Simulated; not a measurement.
# Cs2YCl6Na, r2SCANh: a self-consistent calculation at fixed positions

Program: an electronic-structure code (development build), plane waves with its own PAW datasets. The cell is strained, with displaced atoms. It was generated, and needn't be a real material.

## Input

Lengths are in Å, energies in eV and positions fractional. Keys for the starting density, mixing and convergence are left out.

```yaml
crystal:
  lattice:
    - [0.148563, 5.065365, 5.079402]
    - [5.634642, -0.317527, 5.545493]
    - [5.325249, 5.222063, -0.008135]
  atoms:
    - { symbol: Cs, position: [0.230342, 0.248646, 0.269691] }
    - { symbol: Cs, position: [0.74007, 0.758087, 0.718487] }
    - { symbol: "Y", position: [0.996043, 0.023699, 0.005582] }
    - { symbol: Cl, position: [0.71243, 0.235198, 0.271419] }
    - { symbol: Cl, position: [0.252417, 0.76025, 0.245735] }
    - { symbol: Cl, position: [0.186987, 0.769014, 0.755616] }
    - { symbol: Cl, position: [0.755921, 0.236378, 0.743538] }
    - { symbol: Cl, position: [0.24544, 0.257007, 0.745939] }
    - { symbol: Cl, position: [0.758674, 0.723542, 0.257909] }
    - { symbol: Na, position: [0.514186, 0.521083, 0.502085] }
kpoints:
  mp_grid: { grid: [2, 2, 2], shift: [0, 0, 0] }
magnetization:
  spin_polarized: false
scf:
  occupations: { method: gaussian, width: 0.0946 }
hamiltonian:
  pseudopotentials: { kind: paw }
  xc: r2scanh
basis:
  ecutwfc: 500
```

## Result

The hybrid ran on the mesh above. Its free energy and density were then corrected to a 3×3×3 mesh, by adding the change that an r2SCAN run showed between the two meshes.

- Free energy: -23244.9370 eV per cell, -2324.4937 eV per atom (its zero depends on the PAW datasets)
- Valence electrons: 80
- k-points at the start of the run: 8
- Spin: not polarised

Electrons near each atom are the smooth valence density's integral over a sphere (radii in Å: Cs 1.40, Y 1.40, Cl 1.28, Na 1.40). The spheres may overlap, only waves up to 11 Å⁻¹ are summed, and the values aren't ionic charges.

| Atom | Electrons |
|---|---|
| Cs 1 | 6.68 |
| Cs 2 | 6.68 |
| Y 3 | 8.72 |
| Cl 4 | 6.27 |
| Cl 5 | 6.26 |
| Cl 6 | 6.25 |
| Cl 7 | 6.27 |
| Cl 8 | 6.27 |
| Cl 9 | 6.27 |
| Na 10 | 8.40 |

Long-wave Fourier components of the smooth valence density, as the integral over the cell of the density times exp(-iG·r), in electrons:

| h k l | d, Å | Re | Im |
|---|---|---|---|
| 0 1 0 | 6.587 | 2.00 | -0.22 |
| 0 0 1 | 6.105 | -2.74 | -0.22 |
| 1 1 1 | 6.083 | 0.48 | 0.70 |
| 1 0 0 | 5.862 | 2.41 | 1.27 |
| 0 1 1 | 5.389 | 15.2 | -0.62 |
| 1 1 0 | 5.287 | 14.5 | -0.93 |
| 1 0 1 | 5.285 | 15.0 | -0.20 |
| 1 2 1 | 3.942 | 12.8 | -6.52 |
| 0 1 -1 | 3.913 | 13.0 | -2.00 |
| 1 -1 0 | 3.820 | 13.5 | -0.86 |
| 1 1 2 | 3.728 | 12.3 | -3.31 |
| 1 0 -1 | 3.626 | 13.1 | -3.76 |
| 2 1 1 | 3.585 | 10.7 | 2.81 |
| 0 2 1 | 3.369 | -1.93 | 0.06 |

This state isn't known to be the ground state.
